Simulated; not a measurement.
# K2Al2F8, PBE: a self-consistent calculation at fixed positions

Program: an electronic-structure code (development build), plane waves with its own PAW datasets. The cell is strained, with displaced atoms. It was generated, and needn't be a real material.

## Input

Lengths are in Å, energies in eV and positions fractional. Keys for the starting density, mixing and convergence are left out.

```yaml
crystal:
  lattice:
    - [4.943516, -0.239926, -0.082715]
    - [-0.239926, 4.905051, 0.0059]
    - [-0.10098, 0.007203, 5.89599]
  atoms:
    - { symbol: K, position: [0.000643, 0.495287, 0.510446] }
    - { symbol: K, position: [0.499275, 0.004984, 0.501547] }
    - { symbol: Al, position: [0.991272, 0.001661, 0.995829] }
    - { symbol: Al, position: [0.499103, 0.488817, 0.008899] }
    - { symbol: F, position: [0.990882, 0.991682, 0.277854] }
    - { symbol: F, position: [0.500669, 0.486331, 0.726836] }
    - { symbol: F, position: [0.996951, 0.999314, 0.709371] }
    - { symbol: F, position: [0.508373, 0.512702, 0.284253] }
    - { symbol: F, position: [0.295599, 0.787493, 0.00124] }
    - { symbol: F, position: [0.207999, 0.308626, 0.002932] }
    - { symbol: F, position: [0.688098, 0.204088, 0.00516] }
    - { symbol: F, position: [0.784869, 0.7235, 0.98735] }
kpoints:
  mp_grid: { grid: [4, 4, 3], shift: [0.0, 0.5, 0.5] }
magnetization:
  spin_polarized: false
scf:
  occupations: { method: gaussian, width: 0.0272 }
  lower_state_search: "off"
hamiltonian:
  pseudopotentials: { kind: paw }
  xc: pbe
basis:
  ecutwfc: 420
```

## Result

- Free energy: -10633.0856 eV per cell, -886.0905 eV per atom (its zero depends on the PAW datasets)
- Energy extrapolated to zero smearing: -10633.0856 eV per cell
- Valence electrons: 80
- k-points at the start of the run: 24
- Spin: not polarised

Electrons near each atom are the smooth valence density's integral over a sphere (radii in Å: K 1.40, Al 1.40, F 0.96). The spheres may overlap, only waves up to 11 Å⁻¹ are summed, and the values aren't ionic charges.

| Atom | Electrons |
|---|---|
| K 1 | 7.84 |
| K 2 | 7.84 |
| Al 3 | 6.14 |
| Al 4 | 7.03 |
| F 5 | 6.83 |
| F 6 | 6.84 |
| F 7 | 6.82 |
| F 8 | 6.84 |
| F 9 | 6.81 |
| F 10 | 6.92 |
| F 11 | 6.84 |
| F 12 | 6.93 |

Long-wave Fourier components of the smooth valence density, as the integral over the cell of the density times exp(-iG·r), in electrons:

| h k l | d, Å | Re | Im |
|---|---|---|---|
| 0 0 1 | 5.894 | 10.0 | 0.62 |
| 1 0 0 | 4.924 | -1.25 | 0.71 |
| 0 1 0 | 4.888 | -0.01 | 0.27 |
| 1 0 -1 | 3.843 | -1.64 | -0.62 |
| 0 1 -1 | 3.762 | -1.06 | 1.21 |
| 0 1 1 | 3.762 | 0.10 | 0.07 |
| 1 0 1 | 3.717 | -1.45 | 0.11 |
| 1 -1 0 | 3.651 | 12.4 | 0.71 |
| 1 1 0 | 3.312 | 11.4 | 2.23 |
| 1 -1 -1 | 3.139 | 4.72 | 0.85 |
| 1 -1 1 | 3.069 | 6.13 | 1.05 |
| 0 0 2 | 2.947 | 12.2 | -0.65 |
| 1 1 -1 | 2.916 | 5.06 | 2.43 |
| 1 1 1 | 2.860 | 3.68 | 0.71 |

This state isn't known to be the ground state.
